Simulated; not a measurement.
# Cd2Ti2, PBE: a self-consistent calculation at fixed positions

Program: an electronic-structure code (development build), plane waves with its own PAW datasets. The cell is a known structure type with other elements put in, then strained and with its atoms displaced. It was generated, and needn't be a real material.

## Input

Lengths are in Å, energies in eV and positions fractional. Keys for the starting density, mixing and convergence are left out.

```yaml
crystal:
  lattice:
    - [-0.046921, 3.790461, -0.011862]
    - [3.750043, -0.046921, 0.028409]
    - [1.809258, 1.889433, -5.401758]
  atoms:
    - { symbol: Cd, position: [0.106976, 0.09851, 0.801231] }
    - { symbol: Cd, position: [0.942738, 0.943969, 0.224473] }
    - { symbol: Ti, position: [0.293173, 0.336133, 0.352246] }
    - { symbol: Ti, position: [0.691171, 0.651133, 0.643083] }
kpoints:
  mp_grid: { grid: [5, 5, 4], shift: [0.5, 0.0, 0.0] }
magnetization:
  spin_polarized: false
scf:
  occupations: { method: fermi_dirac }
  lower_state_search: "off"
hamiltonian:
  pseudopotentials: { kind: paw }
  xc: pbe
basis:
  ecutwfc: 420
```

## Result

- Free energy: -21503.7853 eV per cell, -5375.9463 eV per atom (its zero depends on the PAW datasets)
- Energy extrapolated to zero smearing: -21503.6979 eV per cell
- Valence electrons: 64
- k-points at the start of the run: 51
- Spin: not polarised

Electrons near each atom are the smooth valence density's integral over a sphere (radii in Å: Cd 1.40, Ti 1.40). The spheres may overlap, only waves up to 11 Å⁻¹ are summed, and the values aren't ionic charges.

| Atom | Electrons |
|---|---|
| Cd 1 | 19.24 |
| Cd 2 | 19.40 |
| Ti 3 | 10.99 |
| Ti 4 | 10.98 |

Long-wave Fourier components of the smooth valence density, as its integral over the cell times exp(-iG·r), in electrons:

| h k l | d, Å | Re | Im |
|---|---|---|---|
| 0 0 1 | 5.410 | -4.10 | -0.85 |
| 1 0 1 | 3.583 | 10.8 | -5.43 |
| 1 0 0 | 3.570 | 20.6 | -4.32 |
| 0 1 0 | 3.559 | 17.1 | -3.90 |
| 0 1 1 | 3.526 | 14.0 | -4.49 |
| 0 0 2 | 2.705 | -24.9 | 3.47 |
| 1 -1 0 | 2.699 | 37.5 | -0.45 |
| 1 1 1 | 2.633 | 34.2 | -6.99 |
| 1 0 2 | 2.620 | 0.41 | 5.14 |
| 0 1 -1 | 2.619 | 7.05 | 0.62 |
| 1 0 -1 | 2.604 | 5.56 | 0.91 |
| 0 1 2 | 2.579 | -0.97 | 4.81 |
| 1 -1 1 | 2.430 | 1.30 | -0.73 |
| 1 -1 -1 | 2.400 | -4.79 | 0.32 |

This state isn't known to be the ground state.
